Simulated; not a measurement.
# Ir2Y2, a composed functional: a self-consistent calculation at fixed positions

Program: an electronic-structure code (development build), plane waves with its own PAW datasets. The cell is strained, with displaced atoms. It was generated, and needn't be a real material.

## Input

Lengths are in Å, energies in eV and positions fractional. Keys for the starting density, mixing and convergence are left out.

```yaml
crystal:
  lattice:
    - [3.482096, -0.091812, -3.480893]
    - [-0.086035, 3.323947, 0.005776]
    - [3.449625, -0.080259, 3.448423]
  atoms:
    - { symbol: Ir, position: [0.98708, 0.978804, 0.010706] }
    - { symbol: Ir, position: [0.49428, 0.996337, 0.48619] }
    - { symbol: "Y", position: [0.987116, 0.495002, 0.497052] }
    - { symbol: "Y", position: [0.518698, 0.520125, 0.991464] }
kpoints:
  mp_grid: { grid: [4, 5, 4], shift: [0.0, 0.5, 0.5] }
magnetization:
  spin_polarized: false
scf:
  occupations: { method: methfessel_paxton, width: 0.0137 }
  lower_state_search: "off"
hamiltonian:
  pseudopotentials: { kind: paw }
  xc: { exchange: r2scan, correlation: pbe }
basis:
  ecutwfc: 500
```

## Result

- Free energy: -31614.7758 eV per cell, -7903.6939 eV per atom (its zero depends on the PAW datasets)
- Energy extrapolated to zero smearing: -31614.7757 eV per cell
- Valence electrons: 56
- k-points at the start of the run: 40
- Spin: not polarised

Electrons near each atom are the smooth valence density's integral over a sphere (radii in Å: Ir 1.40, Y 1.40). The spheres may overlap, only waves up to 11 Å⁻¹ are summed, and the values aren't ionic charges.

| Atom | Electrons |
|---|---|
| Ir 1 | 15.99 |
| Ir 2 | 15.97 |
| Y 3 | 9.03 |
| Y 4 | 9.05 |

Long-wave Fourier components of the smooth valence density, as its integral over the cell times exp(-iG·r), in electrons:

| h k l | d, Å | Re | Im |
|---|---|---|---|
| 1 0 0 | 4.921 | -0.01 | 2.24 |
| 0 0 1 | 4.876 | 0.01 | -1.86 |
| 1 0 -1 | 3.465 | 10.5 | 1.80 |
| 1 0 1 | 3.462 | 10.5 | 1.35 |
| 0 1 0 | 3.321 | 10.2 | 2.31 |
| 1 -1 0 | 2.803 | 0.01 | -0.80 |
| 0 1 -1 | 2.788 | -0.09 | 3.37 |
| 1 1 0 | 2.705 | -0.30 | -0.22 |
| 0 1 1 | 2.703 | 0.04 | 0.21 |
| 2 0 0 | 2.460 | 23.5 | 1.57 |
| 1 -1 1 | 2.460 | 23.8 | 0.37 |
| 0 0 2 | 2.438 | 23.3 | 0.87 |
| 1 -1 -1 | 2.401 | 23.1 | -0.50 |
| 1 1 -1 | 2.394 | 22.5 | 1.16 |

This state isn't known to be the ground state.
